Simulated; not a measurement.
# FB2, PBE: a self-consistent calculation at fixed positions

Program: an electronic-structure code (development build), plane waves with its own PAW datasets. The cell is a known structure type with other elements put in, at an estimated volume. It was generated, and needn't be a real material.

## Input

Lengths are in Å, energies in eV and positions fractional. Keys for the starting density, mixing and convergence are left out.

```yaml
crystal:
  lattice:
    - [2.83591, 0.0, 0.0]
    - [-1.417955, 2.455973, 0.0]
    - [0.0, 0.0, 2.864081]
  atoms:
    - { symbol: F, position: [0.0, 0.0, 0.0] }
    - { symbol: B, position: [0.3333, 0.6667, 0.5] }
    - { symbol: B, position: [0.6666, 0.3333, 0.5] }
kpoints:
  mp_grid: { grid: [7, 7, 6], shift: [0.0, 0.0, 0.0] }
magnetization:
  spin_polarized: false
scf:
  occupations: { method: fermi_dirac, width: 0.0817 }
  lower_state_search: "off"
hamiltonian:
  pseudopotentials: { kind: paw }
  xc: pbe
basis:
  ecutwfc: 420
```

## Result

- Free energy: -1114.0631 eV per cell, -371.3544 eV per atom (its zero depends on the PAW datasets)
- Energy extrapolated to zero smearing: -1114.0486 eV per cell
- Valence electrons: 13
- k-points at the start of the run: 64
- Spin: not polarised

Electrons near each atom are the smooth valence density's integral over a sphere (radii in Å: F 0.96, B 1.15). The spheres may overlap, only waves up to 11 Å⁻¹ are summed, and the values aren't ionic charges.

| Atom | Electrons |
|---|---|
| F 1 | 6.69 |
| B 2 | 3.35 |
| B 3 | 3.35 |

Long-wave Fourier components of the smooth valence density, as its integral over the cell times exp(-iG·r), in electrons:

| h k l | d, Å | Re | Im |
|---|---|---|---|
| 0 0 1 | 2.864 | 2.42 | 0.00 |
| 0 1 0 | 2.456 | 3.86 | 0.00 |
| 1 0 0 | 2.456 | 3.86 | 0.00 |
| 1 -1 0 | 2.456 | 3.86 | 0.00 |
| 0 1 1 | 1.864 | 4.13 | 0.00 |
| 0 1 -1 | 1.864 | 4.13 | 0.00 |
| 1 0 1 | 1.864 | 4.13 | 0.00 |
| 1 0 -1 | 1.864 | 4.13 | 0.00 |
| 1 -1 1 | 1.864 | 4.13 | 0.00 |
| 1 -1 -1 | 1.864 | 4.13 | 0.00 |
| 0 0 2 | 1.432 | 3.03 | 0.00 |
| 1 1 0 | 1.418 | 2.22 | 0.00 |
| 1 -2 0 | 1.418 | 2.22 | 0.00 |
| 2 -1 0 | 1.418 | 2.22 | 0.00 |

This state isn't known to be the ground state.
